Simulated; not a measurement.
# Rh2Ge2Tb, PBE: a self-consistent calculation at fixed positions

Program: an electronic-structure code (development build), plane waves with its own PAW datasets. The cell is a crystal's, with a point defect. It was generated, and needn't be a real material.

## Input

Lengths are in Å, energies in eV and positions fractional. Keys for the starting density, mixing and convergence are left out.

```yaml
crystal:
  lattice:
    - [0.026686, 4.040984, 0.084864]
    - [4.091049, 0.026686, 0.002418]
    - [2.055849, 1.92791, -5.080091]
  atoms:
    - { symbol: Rh, position: [0.369656, 0.377614, 0.242797] }
    - { symbol: Ge, position: [0.621865, 0.607868, 0.771612] }
    - { symbol: Rh, position: [0.748681, 0.254901, 0.494584] }
    - { symbol: Ge, position: [0.250679, 0.753177, 0.498962] }
    - { symbol: Tb, position: [0.001076, 0.996467, 0.004131] }
kpoints:
  mp_grid: { grid: [5, 5, 4], shift: [0.0, 0.0, 0.5] }
magnetization:
  spin_polarized: false
scf:
  occupations: { method: fermi_dirac }
  lower_state_search: "off"
hamiltonian:
  pseudopotentials: { kind: paw }
  xc: pbe
basis:
  ecutwfc: 420
```

## Result

- Free energy: -31336.5242 eV per cell, -6267.3048 eV per atom (its zero depends on the PAW datasets)
- Energy extrapolated to zero smearing: -31336.0918 eV per cell
- Valence electrons: 81
- k-points at the start of the run: 50
- Spin: not polarised

Electrons near each atom are the smooth valence density's integral over a sphere (radii in Å: Rh 1.40, Ge 1.40, Tb 1.40). The spheres may overlap, only waves up to 11 Å⁻¹ are summed, and the values aren't ionic charges.

| Atom | Electrons |
|---|---|
| Rh 1 | 16.71 |
| Ge 2 | 13.42 |
| Rh 3 | 16.57 |
| Ge 4 | 13.32 |
| Tb 5 | 16.93 |

Long-wave Fourier components of the smooth valence density, as the integral over the cell of the density times exp(-iG·r), in electrons:

| h k l | d, Å | Re | Im |
|---|---|---|---|
| 0 0 1 | 5.120 | -8.50 | -3.39 |
| 1 0 0 | 3.811 | -3.05 | 0.00 |
| 0 1 0 | 3.800 | -4.14 | -3.44 |
| 0 1 1 | 3.798 | -3.69 | 2.92 |
| 1 0 1 | 3.704 | -4.05 | -0.74 |
| 1 1 1 | 2.893 | 11.3 | 0.51 |
| 1 -1 0 | 2.855 | 11.1 | -1.19 |
| 1 0 -1 | 2.662 | 22.5 | -0.01 |
| 0 1 -1 | 2.622 | 21.6 | 1.56 |
| 0 1 2 | 2.620 | 22.1 | -0.92 |
| 0 0 2 | 2.560 | 10.5 | 1.68 |
| 1 0 2 | 2.555 | 19.6 | -0.45 |
| 1 1 0 | 2.552 | 29.0 | 0.23 |
| 1 -1 -1 | 2.525 | 28.2 | 0.50 |

This state isn't known to be the ground state. Spin polarisation was switched off, and a magnetic state may lie much lower.
